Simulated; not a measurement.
# Tb2Se2Ge2, PBEsol: a self-consistent calculation at fixed positions

Program: an electronic-structure code (development build), plane waves with its own PAW datasets. The cell is a known structure type with other elements put in, at an estimated volume. It was generated, and needn't be a real material.

## Input

Lengths are in Å, energies in eV and positions fractional. Keys for the starting density, mixing and convergence are left out.

```yaml
crystal:
  lattice:
    - [0.0, 4.003228, 0.0]
    - [4.003228, 0.0, 0.0]
    - [2.001614, 2.001614, -8.637538]
  atoms:
    - { symbol: Tb, position: [0.1344, 0.1344, 0.7312] }
    - { symbol: Tb, position: [0.8656, 0.8656, 0.2688] }
    - { symbol: Se, position: [0.3135, 0.3135, 0.373] }
    - { symbol: Se, position: [0.6865, 0.6865, 0.627] }
    - { symbol: Ge, position: [0.5, 0.0, 0.0] }
    - { symbol: Ge, position: [0.0, 0.5, 0.0] }
kpoints:
  mp_grid: { grid: [5, 5, 2], shift: [0.0, 0.0, 0.0] }
magnetization:
  spin_polarized: false
scf:
  occupations: { method: fermi_dirac }
  lower_state_search: "off"
hamiltonian:
  pseudopotentials: { kind: paw }
  xc: pbesol
basis:
  ecutwfc: 420
```

## Result

- Free energy: -39026.6773 eV per cell, -6504.4462 eV per atom (its zero depends on the PAW datasets)
- Energy extrapolated to zero smearing: -39025.9023 eV per cell
- Valence electrons: 98
- k-points at the start of the run: 18
- Spin: not polarised

Electrons near each atom are the smooth valence density's integral over a sphere (radii in Å: Tb 1.40, Se 1.40, Ge 1.40). The spheres may overlap, only waves up to 11 Å⁻¹ are summed, and the values aren't ionic charges.

| Atom | Electrons |
|---|---|
| Tb 1 | 16.84 |
| Tb 2 | 16.84 |
| Se 3 | 15.00 |
| Se 4 | 15.00 |
| Ge 5 | 12.76 |
| Ge 6 | 12.76 |

Long-wave Fourier components of the smooth valence density, as its integral over the cell times exp(-iG·r), in electrons:

| h k l | d, Å | Re | Im |
|---|---|---|---|
| 0 0 1 | 8.637 | 1.13 | 0.00 |
| 0 0 2 | 4.319 | -6.06 | 0.00 |
| 0 1 0 | 3.900 | 8.48 | 0.00 |
| 0 1 1 | 3.900 | 8.49 | 0.00 |
| 1 0 0 | 3.900 | 8.48 | 0.00 |
| 1 0 1 | 3.900 | 8.49 | 0.00 |
| 0 1 2 | 3.287 | 1.18 | 0.00 |
| 0 1 -1 | 3.287 | 1.18 | 0.00 |
| 1 0 2 | 3.287 | 1.18 | 0.00 |
| 1 0 -1 | 3.287 | 1.18 | 0.00 |
| 0 0 3 | 2.879 | 42.0 | 0.00 |
| 1 1 1 | 2.831 | 24.4 | 0.00 |
| 1 -1 0 | 2.831 | 24.4 | 0.00 |
| 1 1 0 | 2.690 | -34.6 | 0.00 |

This state isn't known to be the ground state.
